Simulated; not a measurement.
# Rh6V2, revPBE: a self-consistent calculation at fixed positions

Program: an electronic-structure code (development build), plane waves with its own PAW datasets. The cell is a known structure type with other elements put in, at an estimated volume. It was generated, and needn't be a real material.

## Input

Lengths are in Å, energies in eV and positions fractional. Keys for the starting density, mixing and convergence are left out.

```yaml
crystal:
  lattice:
    - [0.0, 0.0, 5.717545]
    - [4.603767, -3.260004, 2.858772]
    - [4.603767, 3.260004, -2.858772]
  atoms:
    - { symbol: Rh, position: [0.5, 0.0, 0.5] }
    - { symbol: Rh, position: [0.0, 0.0, 0.5] }
    - { symbol: Rh, position: [0.5, 0.5, 0.0] }
    - { symbol: Rh, position: [0.0, 0.5, 0.0] }
    - { symbol: V, position: [0.5, 0.0, 0.0] }
    - { symbol: Rh, position: [0.5, 0.5, 0.5] }
    - { symbol: Rh, position: [0.0, 0.5, 0.5] }
    - { symbol: V, position: [0.0, 0.0, 0.0] }
kpoints:
  mp_grid: { grid: [4, 4, 4], shift: [0.0, 0.5, 0.5] }
magnetization:
  spin_polarized: false
scf:
  occupations: { method: fermi_dirac, width: 0.0164 }
  lower_state_search: "off"
hamiltonian:
  pseudopotentials: { kind: paw }
  xc: revpbe
basis:
  ecutwfc: 420
```

## Result

- Free energy: -44272.1564 eV per cell, -5534.0195 eV per atom (its zero depends on the PAW datasets)
- Energy extrapolated to zero smearing: -44272.1496 eV per cell
- Valence electrons: 128
- k-points at the start of the run: 17
- Spin: not polarised

Electrons near each atom are the smooth valence density's integral over a sphere (radii in Å: Rh 1.40, V 1.40). The spheres may overlap, only waves up to 11 Å⁻¹ are summed, and the values aren't ionic charges.

| Atom | Electrons |
|---|---|
| Rh 1 | 15.75 |
| Rh 2 | 15.75 |
| Rh 3 | 15.75 |
| Rh 4 | 15.75 |
| V 5 | 11.53 |
| Rh 6 | 15.71 |
| Rh 7 | 15.71 |
| V 8 | 11.53 |

Long-wave Fourier components of the smooth valence density, as the integral over the cell of the density times exp(-iG·r), in electrons:

| h k l | d, Å | Re | Im |
|---|---|---|---|
| 0 0 1 | 5.321 | -7.10 | 0.00 |
| 0 1 0 | 5.321 | -7.10 | 0.00 |
| 0 1 1 | 4.604 | -6.79 | 0.00 |
| 0 1 -1 | 3.260 | -5.34 | 0.00 |
| 2 1 -1 | 2.859 | -4.75 | 0.00 |
| 0 2 1 | 2.777 | -4.35 | 0.00 |
| 0 1 2 | 2.777 | -4.35 | 0.00 |
| 0 0 2 | 2.660 | 72.0 | 0.00 |
| 0 2 0 | 2.660 | 72.0 | 0.00 |
| 2 0 -1 | 2.518 | -3.89 | 0.00 |
| 2 1 0 | 2.518 | -3.89 | 0.00 |
| 2 1 -2 | 2.518 | -3.89 | 0.00 |
| 2 2 -1 | 2.518 | -3.89 | 0.00 |
| 2 0 -2 | 2.429 | 65.4 | 0.00 |

This state isn't known to be the ground state.
